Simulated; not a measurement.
# YbOs2As2, a composed functional: a self-consistent calculation at fixed positions

Program: an electronic-structure code (development build), plane waves with its own PAW datasets. The cell is a known structure type with other elements put in, then strained and with its atoms displaced. It was generated, and needn't be a real material.

## Input

Lengths are in Å, energies in eV and positions fractional. Keys for the starting density, mixing and convergence are left out.

```yaml
crystal:
  lattice:
    - [-0.024785, 4.10281, 0.082356]
    - [4.527284, -0.024785, -0.022316]
    - [2.277323, 1.942794, -4.987913]
  atoms:
    - { symbol: Yb, position: [0.006623, 0.989759, 0.012644] }
    - { symbol: Os, position: [0.74378, 0.250907, 0.505391] }
    - { symbol: Os, position: [0.259358, 0.763936, 0.495518] }
    - { symbol: As, position: [0.381166, 0.370477, 0.256188] }
    - { symbol: As, position: [0.624185, 0.614803, 0.753921] }
kpoints:
  mp_grid: { grid: [5, 5, 4], shift: [0.5, 0.0, 0.5] }
magnetization:
  spin_polarized: false
scf:
  occupations: { method: fermi_dirac }
  lower_state_search: standard
hamiltonian:
  pseudopotentials: { kind: paw }
  xc: { exchange: r2scan, correlation: pbe }
basis:
  ecutwfc: 500
```

## Result

- Free energy: -46324.1166 eV per cell, -9264.8233 eV per atom (its zero depends on the PAW datasets)
- Energy extrapolated to zero smearing: -46324.0548 eV per cell
- Valence electrons: 86
- k-points at the start of the run: 50
- Spin: not polarised

Electrons near each atom are the smooth valence density's integral over a sphere (radii in Å: Yb 1.40, Os 1.40, As 1.40). The spheres may overlap, only waves up to 11 Å⁻¹ are summed, and the values aren't ionic charges.

| Atom | Electrons |
|---|---|
| Yb 1 | 21.99 |
| Os 2 | 15.00 |
| Os 3 | 14.99 |
| As 4 | 14.63 |
| As 5 | 14.55 |

Long-wave Fourier components of the smooth valence density, as its integral over the cell times exp(-iG·r), in electrons:

| h k l | d, Å | Re | Im |
|---|---|---|---|
| 0 0 1 | 5.015 | -5.74 | -1.55 |
| 0 1 1 | 4.141 | 2.57 | -0.51 |
| 0 1 0 | 4.111 | 3.03 | 0.41 |
| 1 0 0 | 3.849 | 0.85 | -0.49 |
| 1 0 1 | 3.744 | 3.10 | -1.48 |
| 1 -1 0 | 3.056 | 18.1 | -3.76 |
| 1 1 1 | 3.022 | 18.2 | 0.12 |
| 0 1 2 | 2.702 | 28.6 | -1.69 |
| 0 1 -1 | 2.677 | 26.9 | 3.25 |
| 1 -1 -1 | 2.652 | 31.0 | 0.24 |
| 1 0 -1 | 2.642 | 29.1 | 0.76 |
| 1 1 0 | 2.614 | 31.2 | -0.53 |
| 1 -1 1 | 2.569 | 29.6 | -2.17 |
| 1 1 2 | 2.563 | 28.9 | -2.92 |

This state isn't known to be the ground state.
